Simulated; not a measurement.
# OCCl4, a composed functional: a self-consistent calculation at fixed positions

Program: an electronic-structure code (development build), plane waves with its own PAW datasets. The system is an isolated atom, molecule or cluster in a periodic box.

## Input

Lengths are in Å, energies in eV and positions fractional. Keys for the starting density, mixing and convergence are left out.

```yaml
crystal:
  lattice:
    - [10.627595, 0.0, 0.0]
    - [0.0, 9.438181, 0.0]
    - [0.0, 0.0, 9.551489]
  atoms:
    - { symbol: O, position: [0.465124244, 0.628941333, 0.54632017] }
    - { symbol: C, position: [0.518397469, 0.487058552, 0.494050296] }
    - { symbol: Cl, position: [0.329530709, 0.598688221, 0.615952394] }
    - { symbol: Cl, position: [0.561304534, 0.371058667, 0.633343144] }
    - { symbol: Cl, position: [0.421594351, 0.402458543, 0.366656856] }
    - { symbol: Cl, position: [0.670469291, 0.532052501, 0.410025287] }
kpoints:
  mp_grid: { grid: [1, 1, 1], shift: [0.0, 0.0, 0.0] }
magnetization:
  spin_polarized: false
scf:
  occupations: { method: fermi_dirac }
  lower_state_search: "off"
hamiltonian:
  pseudopotentials: { kind: paw }
  xc: { exchange: r2scan, correlation: pbe }
basis:
  ecutwfc: 500
```

## Result

- Free energy: -5152.7565 eV per cell, -858.7928 eV per atom (its zero depends on the PAW datasets)
- Energy extrapolated to zero smearing: -5152.7565 eV per cell
- Valence electrons: 38
- k-points at the start of the run: 1
- Spin: not polarised

Electrons near each atom are the smooth valence density's integral over a sphere (radii in Å: O 0.95, C 1.06, Cl 1.28). The spheres may overlap, only waves up to 11 Å⁻¹ are summed, and the values aren't ionic charges.

| Atom | Electrons |
|---|---|
| O 1 | 5.80 |
| C 2 | 4.07 |
| Cl 3 | 6.60 |
| Cl 4 | 6.35 |
| Cl 5 | 6.34 |
| Cl 6 | 6.28 |

Long-wave Fourier components of the smooth valence density, as the integral over the cell of the density times exp(-iG·r), in electrons:

| h k l | d, Å | Re | Im |
|---|---|---|---|
| 1 0 0 | 10.628 | -27.7 | -1.44 |
| 0 0 1 | 9.552 | -28.4 | 2.36 |
| 0 1 0 | 9.438 | -29.1 | 0.58 |
| 1 0 1 | 7.104 | 23.8 | -1.42 |
| 1 0 -1 | 7.104 | 17.9 | 2.65 |
| 1 1 0 | 7.057 | 23.8 | 1.46 |
| 1 -1 0 | 7.057 | 17.9 | -0.88 |
| 0 1 1 | 6.713 | 19.7 | -2.46 |
| 0 1 -1 | 6.713 | 24.0 | -1.47 |
| 1 1 1 | 5.676 | -19.6 | 6.37 |
| 1 1 -1 | 5.676 | -16.3 | -4.78 |
| 1 -1 1 | 5.676 | -17.6 | -4.64 |
| 1 -1 -1 | 5.676 | -9.64 | 3.98 |
| 2 0 0 | 5.314 | 8.96 | 2.28 |

This state isn't known to be the ground state.
